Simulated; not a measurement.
# HoMo, PBE: a self-consistent calculation at fixed positions

Program: an electronic-structure code (development build), plane waves with its own PAW datasets. The cell is a known structure type with other elements put in, at an estimated volume. It was generated, and needn't be a real material.

## Input

Lengths are in Å, energies in eV and positions fractional. Keys for the starting density, mixing and convergence are left out.

```yaml
crystal:
  lattice:
    - [0.0, 2.75499833, 2.75499833]
    - [2.75499833, 0.0, 2.75499833]
    - [2.75499833, 2.75499833, 0.0]
  atoms:
    - { symbol: Ho, position: [0.0, 0.0, 0.0], spin: 4, spin_axis: [1.0, 0.0, 0.0] }
    - { symbol: Mo, position: [0.5, 0.5, 0.5], spin: 2, spin_axis: [-0.5, 0.86602, 0.0] }
kpoints:
  mp_grid: { grid: [6, 6, 6], shift: [0.0, 0.0, 0.0] }
magnetization:
  noncollinear: true
  spin_orbit: false
scf:
  occupations: { method: fermi_dirac }
hamiltonian:
  pseudopotentials: { kind: paw }
  xc: pbe
basis:
  ecutwfc: 420
```

## Result

- Free energy: -16272.4905 eV per cell, -8136.2452 eV per atom (its zero depends on the PAW datasets)
- Energy extrapolated to zero smearing: -16272.3931 eV per cell
- Valence electrons: 35
- k-points at the start of the run: 16
- Spin: spinor wavefunctions
- Total spin moment of the cell: about (3.5, -0.1, 0.0) μB

Electrons near each atom are the smooth valence density's integral over a sphere (radii in Å: Ho 1.40, Mo 1.40). The spheres may overlap, only waves up to 11 Å⁻¹ are summed, and the values aren't ionic charges. The spin moments are the program's own, under a smooth weight round each atom that overlaps its neighbours', so an atom can show some of a neighbour's spin and they needn't add up to the total.

| Atom | Electrons | Spin moment (x, y, z), μB |
|---|---|---|
| Ho 1 | 19.31 | 3.58, -0.07, 0.00 |
| Mo 2 | 12.76 | -0.17, 0.00, 0.00 |

Long-wave Fourier components of the smooth valence density, as its integral over the cell times exp(-iG·r), in electrons:

| h k l | d, Å | Re | Im |
|---|---|---|---|
| 0 0 1 | 3.181 | 5.84 | 0.00 |
| 0 1 0 | 3.181 | 5.84 | 0.00 |
| 1 0 0 | 3.181 | 5.84 | 0.00 |
| 1 1 1 | 3.181 | 5.84 | 0.00 |
| 0 1 1 | 2.755 | 19.7 | 0.00 |
| 1 0 1 | 2.755 | 19.7 | 0.00 |
| 1 1 0 | 2.755 | 19.7 | 0.00 |
| 0 1 -1 | 1.948 | 13.2 | 0.00 |
| 1 0 -1 | 1.948 | 13.2 | 0.00 |
| 1 1 2 | 1.948 | 13.2 | 0.00 |
| 1 -1 0 | 1.948 | 13.2 | 0.00 |
| 1 2 1 | 1.948 | 13.2 | 0.00 |
| 2 1 1 | 1.948 | 13.2 | 0.00 |
| 0 1 2 | 1.661 | 4.17 | 0.00 |

A later search on this cell and these settings reached a state 3.3 meV per atom lower, so the state above isn't the ground state. An open f shell has many self-consistent states, and a run often ends in a higher one.
